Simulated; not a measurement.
# GaMn3N, PBE: a self-consistent calculation at fixed positions

Program: an electronic-structure code (development build), plane waves with its own PAW datasets. The cell matches entry 1009074 of the Crystallography Open Database, at 0.970 times its volume per atom.

## Input

Lengths are in Å, energies in eV and positions fractional. Keys for the starting density, mixing and convergence are left out.

```yaml
crystal:
  lattice:
    - [3.859012, 0.0, 0.0]
    - [0.0, 3.859012, 0.0]
    - [0.0, 0.0, 3.859012]
  atoms:
    - { symbol: Ga, position: [0.0, 0.0, 0.0] }
    - { symbol: Mn, position: [0.0, 0.5, 0.5] }
    - { symbol: Mn, position: [0.5, 0.0, 0.5] }
    - { symbol: Mn, position: [0.5, 0.5, 0.0] }
    - { symbol: "N", position: [0.5, 0.5, 0.5] }
kpoints:
  mp_grid: { grid: [5, 5, 5], shift: [0.0, 0.0, 0.0] }
magnetization:
  spin_polarized: false
scf:
  occupations: { method: fermi_dirac, width: 0.0448 }
  lower_state_search: "off"
hamiltonian:
  pseudopotentials: { kind: paw }
  xc: pbe
basis:
  ecutwfc: 420
```

## Result

- Free energy: -15864.3790 eV per cell, -3172.8758 eV per atom (its zero depends on the PAW datasets)
- Energy extrapolated to zero smearing: -15864.3473 eV per cell
- Valence electrons: 63
- k-points at the start of the run: 10
- Spin: not polarised

Electrons near each atom are the smooth valence density's integral over a sphere (radii in Å: Ga 1.40, Mn 1.40, N 1.02). The spheres may overlap, only waves up to 11 Å⁻¹ are summed, and the values aren't ionic charges.

| Atom | Electrons |
|---|---|
| Ga 1 | 12.22 |
| Mn 2 | 15.12 |
| Mn 3 | 15.12 |
| Mn 4 | 15.12 |
| N 5 | 5.24 |

Long-wave Fourier components of the smooth valence density, as its integral over the cell times exp(-iG·r), in electrons:

| h k l | d, Å | Re | Im |
|---|---|---|---|
| 0 0 1 | 3.859 | -5.47 | 0.00 |
| 0 1 0 | 3.859 | -5.47 | 0.00 |
| 1 0 0 | 3.859 | -5.47 | 0.00 |
| 0 1 1 | 2.729 | 1.83 | 0.00 |
| 0 1 -1 | 2.729 | 1.83 | 0.00 |
| 1 0 1 | 2.729 | 1.83 | 0.00 |
| 1 0 -1 | 2.729 | 1.83 | 0.00 |
| 1 1 0 | 2.729 | 1.83 | 0.00 |
| 1 -1 0 | 2.729 | 1.83 | 0.00 |
| 1 1 1 | 2.228 | 29.9 | 0.00 |
| 1 1 -1 | 2.228 | 29.9 | 0.00 |
| 1 -1 1 | 2.228 | 29.9 | 0.00 |
| 1 -1 -1 | 2.228 | 29.9 | 0.00 |
| 0 0 2 | 1.929 | 30.3 | 0.00 |

This state isn't known to be the ground state.
